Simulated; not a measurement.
# H8Na2Ga2, r2SCAN: a self-consistent calculation at fixed positions

Program: an electronic-structure code (development build), plane waves with its own PAW datasets. The cell is a slab in vacuum. It was generated, and needn't be a real material.

## Input

Lengths are in Å, energies in eV and positions fractional. Keys for the starting density, mixing and convergence are left out.

```yaml
crystal:
  lattice:
    - [4.872113, 0.0, 0.0]
    - [0.467878, 8.752797, 0.0]
    - [0.0, 0.0, 15.166216]
  atoms:
    - { symbol: H, position: [0.173437, 0.746541, 0.012572] }
    - { symbol: H, position: [0.773308, 0.952121, 0.2544] }
    - { symbol: H, position: [0.16883, 0.071228, 0.146768] }
    - { symbol: H, position: [0.776891, 0.623679, 0.110536] }
    - { symbol: H, position: [0.663252, 0.336641, 0.202984] }
    - { symbol: H, position: [0.256736, 0.807412, 0.237505] }
    - { symbol: H, position: [0.289802, 0.350879, 0.065773] }
    - { symbol: H, position: [0.704338, 0.895092, 0.037045] }
    - { symbol: Na, position: [0.331031, 0.561905, 0.164948] }
    - { symbol: Na, position: [0.629398, 0.130712, 0.10706] }
    - { symbol: Ga, position: [0.84409, 0.72371, 0.021518] }
    - { symbol: Ga, position: [0.104617, 0.97312, 0.249214] }
kpoints:
  mp_grid: { grid: [4, 2, 1], shift: [0.0, 0.5, 0.0] }
magnetization:
  spin_polarized: false
scf:
  occupations: { method: gaussian, width: 0.0149 }
  lower_state_search: "off"
hamiltonian:
  pseudopotentials: { kind: paw }
  xc: r2scan
basis:
  ecutwfc: 500
```

## Result

- Free energy: -10679.5970 eV per cell, -889.9664 eV per atom (its zero depends on the PAW datasets)
- Energy extrapolated to zero smearing: -10679.5970 eV per cell
- Valence electrons: 52
- k-points at the start of the run: 4
- Spin: not polarised

Electrons near each atom are the smooth valence density's integral over a sphere (radii in Å: H 0.66, Na 1.40, Ga 1.40). The spheres may overlap, only waves up to 11 Å⁻¹ are summed, and the values aren't ionic charges.

| Atom | Electrons |
|---|---|
| H 1 | 0.64 |
| H 2 | 0.64 |
| H 3 | 0.60 |
| H 4 | 0.65 |
| H 5 | 0.53 |
| H 6 | 0.67 |
| H 7 | 0.53 |
| H 8 | 0.66 |
| Na 9 | 8.12 |
| Na 10 | 8.14 |
| Ga 11 | 12.10 |
| Ga 12 | 12.03 |

Long-wave Fourier components of the smooth valence density, as the integral over the cell of the density times exp(-iG·r), in electrons:

| h k l | d, Å | Re | Im |
|---|---|---|---|
| 0 0 1 | 15.166 | 28.7 | -32.7 |
| 0 1 0 | 8.753 | 8.99 | 12.3 |
| 0 0 2 | 7.583 | -2.94 | -22.8 |
| 0 1 1 | 7.581 | 1.43 | -0.02 |
| 0 1 -1 | 7.581 | -4.17 | 18.8 |
| 0 1 2 | 5.731 | -9.58 | 8.71 |
| 0 1 -2 | 5.731 | -8.98 | 5.13 |
| 0 0 3 | 5.055 | -1.44 | -1.03 |
| 1 0 0 | 4.865 | 5.79 | 1.30 |
| 1 0 1 | 4.633 | -6.76 | 6.31 |
| 1 0 -1 | 4.633 | 7.23 | 11.9 |
| 0 1 3 | 4.378 | 0.42 | 18.9 |
| 0 1 -3 | 4.378 | 5.89 | 2.66 |
| 0 2 0 | 4.376 | 3.89 | -10.2 |

This state isn't known to be the ground state.
